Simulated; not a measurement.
# Hg2Y2, r2SCAN: a self-consistent calculation at fixed positions

Program: an electronic-structure code (development build), plane waves with its own PAW datasets. The cell is strained, with displaced atoms. It was generated, and needn't be a real material.

## Input

Lengths are in Å, energies in eV and positions fractional. Keys for the starting density, mixing and convergence are left out.

```yaml
crystal:
  lattice:
    - [3.839828, 0.057589, -3.704083]
    - [0.011889, 3.806122, -0.045699]
    - [3.892492, -0.03381, 3.756747]
  atoms:
    - { symbol: Hg, position: [0.03294, 0.971587, 0.92584] }
    - { symbol: Hg, position: [0.467979, 0.934396, 0.419074] }
    - { symbol: "Y", position: [0.958794, 0.46597, 0.426978] }
    - { symbol: "Y", position: [0.539699, 0.42314, 0.002447] }
kpoints:
  mp_grid: { grid: [4, 5, 4], shift: [0.5, 0.5, 0.0] }
magnetization:
  spin_polarized: false
scf:
  occupations: { method: gaussian, width: 0.0445 }
  lower_state_search: "off"
hamiltonian:
  pseudopotentials: { kind: paw }
  xc: r2scan
basis:
  ecutwfc: 500
```

## Result

- Free energy: -35376.9007 eV per cell, -8844.2252 eV per atom (its zero depends on the PAW datasets)
- Energy extrapolated to zero smearing: -35376.8993 eV per cell
- Valence electrons: 62
- k-points at the start of the run: 40
- Spin: not polarised

Electrons near each atom are the smooth valence density's integral over a sphere (radii in Å: Hg 1.40, Y 1.40). The spheres may overlap, only waves up to 11 Å⁻¹ are summed, and the values aren't ionic charges.

| Atom | Electrons |
|---|---|
| Hg 1 | 18.65 |
| Hg 2 | 18.70 |
| Y 3 | 8.72 |
| Y 4 | 8.77 |

Long-wave Fourier components of the smooth valence density, as its integral over the cell times exp(-iG·r), in electrons:

| h k l | d, Å | Re | Im |
|---|---|---|---|
| 0 0 1 | 5.406 | 1.21 | -4.47 |
| 1 0 0 | 5.331 | -0.05 | -2.77 |
| 1 0 1 | 3.866 | 14.4 | 11.0 |
| 0 1 0 | 3.805 | 16.0 | 4.13 |
| 1 0 -1 | 3.729 | 12.9 | -10.8 |
| 0 1 -1 | 3.131 | 0.04 | -6.35 |
| 1 1 0 | 3.130 | 2.80 | -8.98 |
| 0 1 1 | 3.093 | 1.92 | -1.59 |
| 1 -1 0 | 3.066 | -1.97 | -5.83 |
| 1 1 1 | 2.721 | 22.5 | 19.8 |
| 1 -1 1 | 2.703 | 29.4 | 3.34 |
| 0 0 2 | 2.703 | 20.0 | 22.2 |
| 1 1 -1 | 2.696 | 30.1 | -3.01 |
| 2 0 0 | 2.665 | 28.3 | -0.06 |

This state isn't known to be the ground state.
